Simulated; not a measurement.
# TaCuN2, HSE06: a self-consistent calculation at fixed positions

Program: an electronic-structure code (development build), plane waves with its own PAW datasets. The cell is strained, with displaced atoms. It was generated, and needn't be a real material.

## Input

Lengths are in Å, energies in eV and positions fractional. Keys for the starting density, mixing and convergence are left out.

```yaml
crystal:
  lattice:
    - [3.178476, 0.023818, 0.027429]
    - [-1.568611, 2.724966, 0.014643]
    - [0.03709, -1.763887, 5.925944]
  atoms:
    - { symbol: Ta, position: [0.478703, 0.99266, 0.511395], spin: 0.0 }
    - { symbol: Cu, position: [0.988415, 0.982938, 0.966598], spin: 1.0 }
    - { symbol: "N", position: [0.139864, 0.235033, 0.350878], spin: 0.0 }
    - { symbol: "N", position: [0.876644, 0.802498, 0.641395], spin: 0.0 }
kpoints:
  mp_grid: { grid: [4, 4, 2], shift: [0, 0, 0] }
magnetization:
  spin_polarized: true
scf:
  occupations: { method: fermi_dirac }
hamiltonian:
  pseudopotentials: { kind: paw }
  xc: hse06
basis:
  ecutwfc: 420
```

## Result

The hybrid ran on the mesh above. Its free energy and density were then corrected to a 7×7×3 mesh, by adding the change that a PBE run showed between the two meshes.

- Free energy: -17325.4942 eV per cell, -4331.3735 eV per atom (its zero depends on the PAW datasets)
- Valence electrons: 42
- k-points at the start of the run: 20
- Spin: collinear, with every site's spin moment under 0.01 μB

Electrons near each atom are the smooth valence density's integral over a sphere (radii in Å: Ta 1.40, Cu 1.40, N 1.02). The spheres may overlap, only waves up to 11 Å⁻¹ are summed, and the values aren't ionic charges.

| Atom | Electrons |
|---|---|
| Ta 1 | 12.07 |
| Cu 2 | 18.43 |
| N 3 | 5.10 |
| N 4 | 5.32 |

Long-wave Fourier components of the smooth valence density, as its integral over the cell times exp(-iG·r), in electrons:

| h k l | d, Å | Re | Im |
|---|---|---|---|
| 0 0 1 | 5.943 | 1.03 | 4.22 |
| 0 0 2 | 2.972 | 17.8 | 4.94 |
| 1 0 0 | 2.744 | 12.7 | 0.02 |
| 1 -1 0 | 2.697 | 13.8 | -0.62 |
| 0 1 -1 | 2.696 | 12.3 | -2.73 |
| 0 1 0 | 2.631 | 20.3 | 1.60 |
| 1 0 -1 | 2.623 | 19.9 | -0.87 |
| 1 -1 1 | 2.614 | 18.0 | 2.44 |
| 1 0 1 | 2.377 | 11.6 | 4.11 |
| 1 -1 -1 | 2.324 | 11.9 | -2.62 |
| 0 1 -2 | 2.311 | 11.3 | -2.19 |
| 0 1 1 | 2.192 | 3.04 | 4.39 |
| 1 -1 2 | 2.173 | 3.88 | 4.44 |
| 1 0 -2 | 2.159 | 3.28 | -4.83 |

This state isn't known to be the ground state.
